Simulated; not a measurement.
# H2I4O2, r2SCAN: a self-consistent calculation at fixed positions

Program: an electronic-structure code (development build), plane waves with its own PAW datasets. The cell is a known structure type with other elements put in, at an estimated volume, with no exact symmetry. It was generated, and needn't be a real material.

## Input

Lengths are in Å, energies in eV and positions fractional. Keys for the starting density, mixing and convergence are left out.

```yaml
crystal:
  lattice:
    - [0.00457572, 3.62546136, 0.00786406]
    - [7.21748835, -1.80366645, -0.0160066]
    - [1.87503164, -0.01231986, -6.76983877]
  atoms:
    - { symbol: H, position: [0.99914, 0.99258, 0.705766] }
    - { symbol: H, position: [0.982318, 0.003239, 0.288816] }
    - { symbol: I, position: [0.173893, 0.266979, 0.932886] }
    - { symbol: I, position: [0.871273, 0.751653, 0.07051] }
    - { symbol: I, position: [0.137327, 0.315325, 0.414466] }
    - { symbol: I, position: [0.819682, 0.697199, 0.579376] }
    - { symbol: O, position: [0.506133, 0.994709, 0.699792] }
    - { symbol: O, position: [0.511355, 0.995218, 0.285416] }
kpoints:
  mp_grid: { grid: [5, 3, 3], shift: [0.0, 0.5, 0.5] }
magnetization:
  spin_polarized: false
scf:
  occupations: { method: fermi_dirac }
  lower_state_search: "off"
hamiltonian:
  pseudopotentials: { kind: paw }
  xc: r2scan
basis:
  ecutwfc: 500
```

## Result

- Free energy: -31267.3666 eV per cell, -3908.4208 eV per atom (its zero depends on the PAW datasets)
- Energy extrapolated to zero smearing: -31267.1994 eV per cell
- Valence electrons: 82
- k-points at the start of the run: 23
- Spin: not polarised

Electrons near each atom are the smooth valence density's integral over a sphere (radii in Å: H 0.66, I 1.40, O 0.95). The spheres may overlap, only waves up to 11 Å⁻¹ are summed, and the values aren't ionic charges.

| Atom | Electrons |
|---|---|
| H 1 | 0.37 |
| H 2 | 0.38 |
| I 3 | 14.85 |
| I 4 | 14.84 |
| I 5 | 14.84 |
| I 6 | 14.83 |
| O 7 | 5.27 |
| O 8 | 5.28 |

Long-wave Fourier components of the smooth valence density, as its integral over the cell times exp(-iG·r), in electrons:

| h k l | d, Å | Re | Im |
|---|---|---|---|
| 0 1 0 | 6.955 | 0.77 | 0.88 |
| 0 0 1 | 6.767 | -2.26 | -0.94 |
| 0 1 1 | 5.670 | 3.08 | -0.89 |
| 0 1 -1 | 4.306 | 4.92 | -0.56 |
| 1 0 0 | 3.511 | 16.6 | 0.38 |
| 1 -1 0 | 3.505 | 22.2 | 1.72 |
| 0 2 1 | 3.498 | -2.09 | 1.12 |
| 0 2 0 | 3.477 | -27.9 | 4.54 |
| 0 1 2 | 3.426 | 20.9 | -2.37 |
| 0 0 2 | 3.383 | 16.6 | -0.62 |
| 1 -1 -1 | 3.208 | 3.46 | -4.78 |
| 1 0 1 | 3.201 | 2.05 | -5.70 |
| 1 0 -1 | 3.039 | 4.53 | -0.84 |
| 1 -1 1 | 3.025 | 9.28 | -1.37 |

This state isn't known to be the ground state.
